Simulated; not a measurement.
# Cr2Eu2S4O2, r2SCAN: a self-consistent calculation at fixed positions

Program: an electronic-structure code (development build), plane waves with its own PAW datasets. The cell is a known structure type with other elements put in, at an estimated volume. It was generated, and needn't be a real material.

## Input

Lengths are in Å, energies in eV and positions fractional. Keys for the starting density, mixing and convergence are left out.

```yaml
crystal:
  lattice:
    - [0.0, 0.0, 3.767395]
    - [0.009879, -8.089257, 0.0]
    - [5.859148, 0.0, 1.883697]
  atoms:
    - { symbol: Cr, position: [0.5, 0.5, 0.0] }
    - { symbol: Cr, position: [0.0, 0.0, 0.0] }
    - { symbol: Eu, position: [0.26555, 0.79203, 0.4689] }
    - { symbol: Eu, position: [0.73445, 0.20797, 0.5311] }
    - { symbol: S, position: [0.5426, 0.8019, 0.9148] }
    - { symbol: S, position: [0.4574, 0.1981, 0.0852] }
    - { symbol: O, position: [0.8348, 0.9404, 0.3304] }
    - { symbol: O, position: [0.1652, 0.0596, 0.6696] }
    - { symbol: S, position: [0.865, 0.5299, 0.27] }
    - { symbol: S, position: [0.135, 0.4701, 0.73] }
kpoints:
  mp_grid: { grid: [5, 3, 3], shift: [0.0, 0.0, 0.0] }
magnetization:
  spin_polarized: false
scf:
  occupations: { method: cold, width: 0.0483 }
hamiltonian:
  pseudopotentials: { kind: paw }
  xc: r2scan
basis:
  ecutwfc: 500
```

## Result

- Free energy: -29082.6842 eV per cell, -2908.2684 eV per atom (its zero depends on the PAW datasets)
- Energy extrapolated to zero smearing: -29082.6865 eV per cell
- Valence electrons: 98
- k-points at the start of the run: 23
- Spin: not polarised

Electrons near each atom are the smooth valence density's integral over a sphere (radii in Å: Cr 1.40, Eu 1.40, S 1.32, O 0.95). The spheres may overlap, only waves up to 11 Å⁻¹ are summed, and the values aren't ionic charges.

| Atom | Electrons |
|---|---|
| Cr 1 | 13.17 |
| Cr 2 | 13.36 |
| Eu 3 | 14.59 |
| Eu 4 | 14.59 |
| S 5 | 5.34 |
| S 6 | 5.34 |
| O 7 | 5.69 |
| O 8 | 5.69 |
| S 9 | 5.35 |
| S 10 | 5.35 |

Long-wave Fourier components of the smooth valence density, as its integral over the cell times exp(-iG·r), in electrons:

| h k l | d, Å | Re | Im |
|---|---|---|---|
| 0 1 0 | 8.089 | 11.6 | 0.00 |
| 0 0 1 | 5.859 | -1.23 | 0.00 |
| 0 1 1 | 4.748 | -2.30 | 0.00 |
| 0 1 -1 | 4.742 | -13.8 | 0.00 |
| 0 2 0 | 4.045 | 9.92 | 0.00 |
| 1 0 0 | 3.587 | 0.85 | 0.00 |
| 1 0 1 | 3.587 | 0.87 | 0.00 |
| 0 2 1 | 3.330 | 32.4 | 0.00 |
| 0 2 -1 | 3.327 | 25.4 | 0.00 |
| 1 1 1 | 3.279 | 3.33 | 0.00 |
| 1 -1 0 | 3.279 | 3.33 | 0.00 |
| 1 1 0 | 3.278 | 32.1 | 0.00 |
| 1 -1 1 | 3.278 | 32.1 | 0.00 |
| 0 0 2 | 2.930 | 28.5 | 0.00 |

This state isn't known to be the ground state.
